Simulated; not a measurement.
# C2NH3, PBE: a self-consistent calculation at fixed positions

Program: an electronic-structure code (development build), plane waves with its own PAW datasets. The system is an isolated atom, molecule or cluster in a periodic box.

## Input

Lengths are in Å, energies in eV and positions fractional. Keys for the starting density, mixing and convergence are left out.

```yaml
crystal:
  lattice:
    - [11.414082, 0.0, 0.0]
    - [0.0, 13.073232, 0.0]
    - [0.0, 0.0, 10.913691]
  atoms:
    - { symbol: C, position: [0.457667798, 0.564697754, 0.484475651] }
    - { symbol: "N", position: [0.544440619, 0.522423857, 0.436830047] }
    - { symbol: C, position: [0.590387464, 0.424600533, 0.484772696], spin: 2.0 }
    - { symbol: H, position: [0.409612536, 0.525413419, 0.563169953] }
    - { symbol: H, position: [0.422717615, 0.637027541, 0.448278317] }
    - { symbol: H, position: [0.542961169, 0.362972459, 0.448949286] }
kpoints:
  mp_grid: { grid: [1, 1, 1], shift: [0.0, 0.0, 0.0] }
magnetization:
  spin_polarized: true
scf:
  occupations: { method: fermi_dirac }
hamiltonian:
  pseudopotentials: { kind: paw }
  xc: pbe
basis:
  ecutwfc: 420
```

## Result

- Free energy: -929.1417 eV per cell, -154.8569 eV per atom (its zero depends on the PAW datasets)
- Energy extrapolated to zero smearing: -929.1413 eV per cell
- Valence electrons: 16
- k-points at the start of the run: 1
- Spin: collinear, with every site's spin moment under 0.01 μB

Electrons near each atom are the smooth valence density's integral over a sphere (radii in Å: C 1.06, N 1.02, H 0.66). The spheres may overlap, only waves up to 11 Å⁻¹ are summed, and the values aren't ionic charges.

| Atom | Electrons |
|---|---|
| C 1 | 4.80 |
| N 2 | 5.36 |
| C 3 | 3.90 |
| H 4 | 0.82 |
| H 5 | 0.86 |
| H 6 | 0.93 |

Long-wave Fourier components of the smooth valence density, as its integral over the cell times exp(-iG·r), in electrons:

| h k l | d, Å | Re | Im |
|---|---|---|---|
| 0 1 0 | 13.073 | -14.1 | 0.60 |
| 1 0 0 | 11.414 | -14.1 | 1.89 |
| 0 0 1 | 10.914 | -14.8 | -2.82 |
| 1 1 0 | 8.598 | 14.2 | -2.45 |
| 1 -1 0 | 8.598 | 10.8 | -0.98 |
| 0 1 1 | 8.378 | 13.2 | 1.98 |
| 0 1 -1 | 8.378 | 12.8 | -3.01 |
| 1 0 1 | 7.888 | 13.7 | 0.90 |
| 1 0 -1 | 7.888 | 12.4 | -4.36 |
| 1 1 1 | 6.754 | -14.0 | -0.23 |
| 1 1 -1 | 6.754 | -12.3 | 4.68 |
| 1 -1 1 | 6.754 | -10.3 | -1.28 |
| 1 -1 -1 | 6.754 | -9.42 | 3.12 |
| 0 2 0 | 6.537 | 9.55 | -1.26 |

This state isn't known to be the ground state.
